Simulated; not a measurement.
# Ti2O4, r2SCAN with spin-orbit coupling: a self-consistent calculation at fixed positions

Program: an electronic-structure code (development build), plane waves with its own PAW datasets. The cell is strained, with displaced atoms. It was generated, and needn't be a real material.

## Input

Lengths are in Å, energies in eV and positions fractional. Keys for the starting density, mixing and convergence are left out.

```yaml
crystal:
  lattice:
    - [-1.75746072, 1.73679668, 4.67642856]
    - [1.92644402, -1.8800956, 4.80055336]
    - [1.81338182, 1.9360167, -4.73338649]
  atoms:
    - { symbol: Ti, position: [0.99524967, 0.98904081, 0.98038228], spin: 1, spin_axis: [0.3342, 0.3568, -0.87235] }
    - { symbol: Ti, position: [0.75490621, 0.25757232, 0.51144781], spin: 1, spin_axis: [0.3342, 0.3568, -0.87235] }
    - { symbol: O, position: [0.17428967, 0.17738925, 0.9965373] }
    - { symbol: O, position: [0.9338403, 0.42899753, 0.51061565] }
    - { symbol: O, position: [0.57535439, 0.07188492, 0.49619488] }
    - { symbol: O, position: [0.82400694, 0.82982477, 0.0074758] }
kpoints:
  mp_grid: { grid: [5, 5, 7], shift: [0.5, 0.0, 0.0] }
magnetization:
  noncollinear: true
  spin_orbit: true
scf:
  occupations: { method: fermi_dirac }
hamiltonian:
  pseudopotentials: { kind: paw_fr }
  xc: r2scan
basis:
  ecutwfc: 500
```

## Result

- Free energy: -7285.3435 eV per cell, -1214.2239 eV per atom (its zero depends on the PAW datasets)
- Energy extrapolated to zero smearing: -7285.3435 eV per cell
- Valence electrons: 48
- k-points at the start of the run: 175
- Spin: spinor wavefunctions, with every site's spin moment under 0.01 μB

Electrons near each atom are the smooth valence density's integral over a sphere (radii in Å: Ti 1.40, O 0.95). The spheres may overlap, only waves up to 11 Å⁻¹ are summed, and the values aren't ionic charges.

| Atom | Electrons |
|---|---|
| Ti 1 | 13.21 |
| Ti 2 | 13.40 |
| O 3 | 6.01 |
| O 4 | 5.98 |
| O 5 | 6.01 |
| O 6 | 5.96 |

Long-wave Fourier components of the smooth valence density, as its integral over the cell times exp(-iG·r), in electrons:

| h k l | d, Å | Re | Im |
|---|---|---|---|
| 1 1 -1 | 4.734 | -0.22 | -0.19 |
| 0 1 0 | 3.520 | 12.1 | -11.8 |
| 0 1 -1 | 3.459 | 11.8 | 12.1 |
| 1 0 -1 | 3.433 | 12.2 | -13.1 |
| 1 0 0 | 3.386 | 12.5 | 12.2 |
| 0 0 1 | 2.660 | -0.03 | 1.32 |
| 1 -1 0 | 2.579 | -0.01 | 0.09 |
| 1 2 -1 | 2.456 | -1.51 | -1.24 |
| 1 2 -2 | 2.431 | -1.63 | 1.40 |
| 2 1 -2 | 2.369 | -1.96 | -2.48 |
| 2 2 -2 | 2.367 | 7.30 | -0.29 |
| 2 1 -1 | 2.357 | -1.57 | 1.66 |
| 1 1 0 | 2.322 | 2.45 | 0.34 |
| 1 1 -2 | 2.316 | 2.57 | -0.56 |

This state isn't known to be the ground state.
